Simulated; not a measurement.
# AlTiCu2, PBE: a self-consistent calculation at fixed positions

Program: an electronic-structure code (development build), plane waves with its own PAW datasets. The cell matches entry 1541231 of the Crystallography Open Database, at 1.004 times its volume per atom.

## Input

Lengths are in Å, energies in eV and positions fractional. Keys for the starting density, mixing and convergence are left out.

```yaml
crystal:
  lattice:
    - [0.0, 3.01606, 3.01606]
    - [3.01606, 0.0, 3.01606]
    - [3.01606, 3.01606, 0.0]
  atoms:
    - { symbol: Al, position: [0.0, 0.0, 0.0] }
    - { symbol: Ti, position: [0.5, 0.5, 0.5] }
    - { symbol: Cu, position: [0.25, 0.25, 0.25] }
    - { symbol: Cu, position: [0.75, 0.75, 0.75] }
kpoints:
  mp_grid: { grid: [5, 5, 5], shift: [0.0, 0.0, 0.0] }
magnetization:
  spin_polarized: false
scf:
  occupations: { method: fermi_dirac }
  lower_state_search: "off"
hamiltonian:
  pseudopotentials: { kind: paw }
  xc: pbe
basis:
  ecutwfc: 420
```

## Result

- Free energy: -16288.7880 eV per cell, -4072.1970 eV per atom (its zero depends on the PAW datasets)
- Energy extrapolated to zero smearing: -16288.7619 eV per cell
- Valence electrons: 53
- k-points at the start of the run: 10
- Spin: not polarised

Electrons near each atom are the smooth valence density's integral over a sphere (radii in Å: Al 1.40, Ti 1.40, Cu 1.40). The spheres may overlap, only waves up to 11 Å⁻¹ are summed, and the values aren't ionic charges.

| Atom | Electrons |
|---|---|
| Al 1 | 2.39 |
| Ti 2 | 11.05 |
| Cu 3 | 18.80 |
| Cu 4 | 18.80 |

Long-wave Fourier components of the smooth valence density, as its integral over the cell times exp(-iG·r), in electrons:

| h k l | d, Å | Re | Im |
|---|---|---|---|
| 0 0 1 | 3.483 | -7.24 | 0.00 |
| 0 1 0 | 3.483 | -7.24 | 0.00 |
| 1 0 0 | 3.483 | -7.24 | 0.00 |
| 1 1 1 | 3.483 | -7.24 | 0.00 |
| 0 1 1 | 3.016 | -21.4 | 0.00 |
| 1 0 1 | 3.016 | -21.4 | 0.00 |
| 1 1 0 | 3.016 | -21.4 | 0.00 |
| 1 2 1 | 2.133 | 28.9 | 0.00 |
| 2 1 1 | 2.133 | 28.9 | 0.00 |
| 0 1 -1 | 2.133 | 28.9 | 0.00 |
| 1 0 -1 | 2.133 | 28.9 | 0.00 |
| 1 1 2 | 2.133 | 28.9 | 0.00 |
| 1 -1 0 | 2.133 | 28.9 | 0.00 |
| 0 1 2 | 1.819 | -4.41 | 0.00 |

This state isn't known to be the ground state.
